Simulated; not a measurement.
# Si4S4Hf4, r2SCAN: a self-consistent calculation at fixed positions

Program: an electronic-structure code (development build), plane waves with its own PAW datasets. The cell is a crystal's, with a point defect. It was generated, and needn't be a real material.

## Input

Lengths are in Å, energies in eV and positions fractional. Keys for the starting density, mixing and convergence are left out.

```yaml
crystal:
  lattice:
    - [7.39877, -0.083881, 0.160946]
    - [-0.04194, 3.565751, 0.036055]
    - [0.182894, 0.081944, 8.239268]
  atoms:
    - { symbol: Si, position: [0.998272, 0.996792, 0.9972] }
    - { symbol: Si, position: [0.503226, 0.997389, 0.994434] }
    - { symbol: S, position: [0.239405, 0.485777, 0.989636] }
    - { symbol: Si, position: [0.746796, 0.511138, 0.99773] }
    - { symbol: Si, position: [0.007237, 0.511247, 0.605598] }
    - { symbol: S, position: [0.512826, 0.510473, 0.610264] }
    - { symbol: S, position: [0.256372, 0.996984, 0.387071] }
    - { symbol: S, position: [0.751049, 0.999174, 0.374967] }
    - { symbol: Hf, position: [0.99717, 0.511234, 0.268388] }
    - { symbol: Hf, position: [0.495365, 0.49866, 0.274677] }
    - { symbol: Hf, position: [0.253898, 0.991306, 0.729307] }
    - { symbol: Hf, position: [0.744097, 0.994332, 0.725165] }
kpoints:
  mp_grid: { grid: [3, 5, 3], shift: [0.5, 0.5, 0.0] }
magnetization:
  spin_polarized: false
scf:
  occupations: { method: cold, width: 0.133 }
  lower_state_search: "off"
hamiltonian:
  pseudopotentials: { kind: paw }
  xc: r2scan
basis:
  ecutwfc: 500
```

## Result

- Free energy: -69122.6709 eV per cell, -5760.2226 eV per atom (its zero depends on the PAW datasets)
- Energy extrapolated to zero smearing: -69122.6730 eV per cell
- Valence electrons: 144
- k-points at the start of the run: 23
- Spin: not polarised

Electrons near each atom are the smooth valence density's integral over a sphere (radii in Å: Si 1.40, S 1.32, Hf 1.40). The spheres may overlap, only waves up to 11 Å⁻¹ are summed, and the values aren't ionic charges.

| Atom | Electrons |
|---|---|
| Si 1 | 3.44 |
| Si 2 | 3.41 |
| S 3 | 5.44 |
| Si 4 | 3.51 |
| Si 5 | 3.39 |
| S 6 | 5.47 |
| S 7 | 5.45 |
| S 8 | 5.45 |
| Hf 9 | 23.87 |
| Hf 10 | 23.83 |
| Hf 11 | 23.87 |
| Hf 12 | 23.91 |

Long-wave Fourier components of the smooth valence density, as the integral over the cell of the density times exp(-iG·r), in electrons:

| h k l | d, Å | Re | Im |
|---|---|---|---|
| 0 0 1 | 8.232 | -12.7 | -1.14 |
| 1 0 0 | 7.392 | -3.23 | -1.73 |
| 1 0 1 | 5.625 | 3.01 | -4.85 |
| 1 0 -1 | 5.383 | 2.57 | 0.44 |
| 0 0 2 | 4.116 | -67.1 | 1.90 |
| 2 0 0 | 3.696 | -3.30 | 0.37 |
| 1 0 2 | 3.666 | 2.27 | -1.28 |
| 0 1 0 | 3.564 | 0.08 | 3.27 |
| 1 0 -2 | 3.530 | -0.94 | -1.94 |
| 2 0 1 | 3.429 | 2.60 | -67.5 |
| 2 0 -1 | 3.317 | -3.13 | 65.7 |
| 0 1 1 | 3.296 | -3.45 | 64.8 |
| 0 1 -1 | 3.247 | -2.15 | -65.7 |
| 1 -1 0 | 3.241 | 0.21 | 0.32 |

This state isn't known to be the ground state.
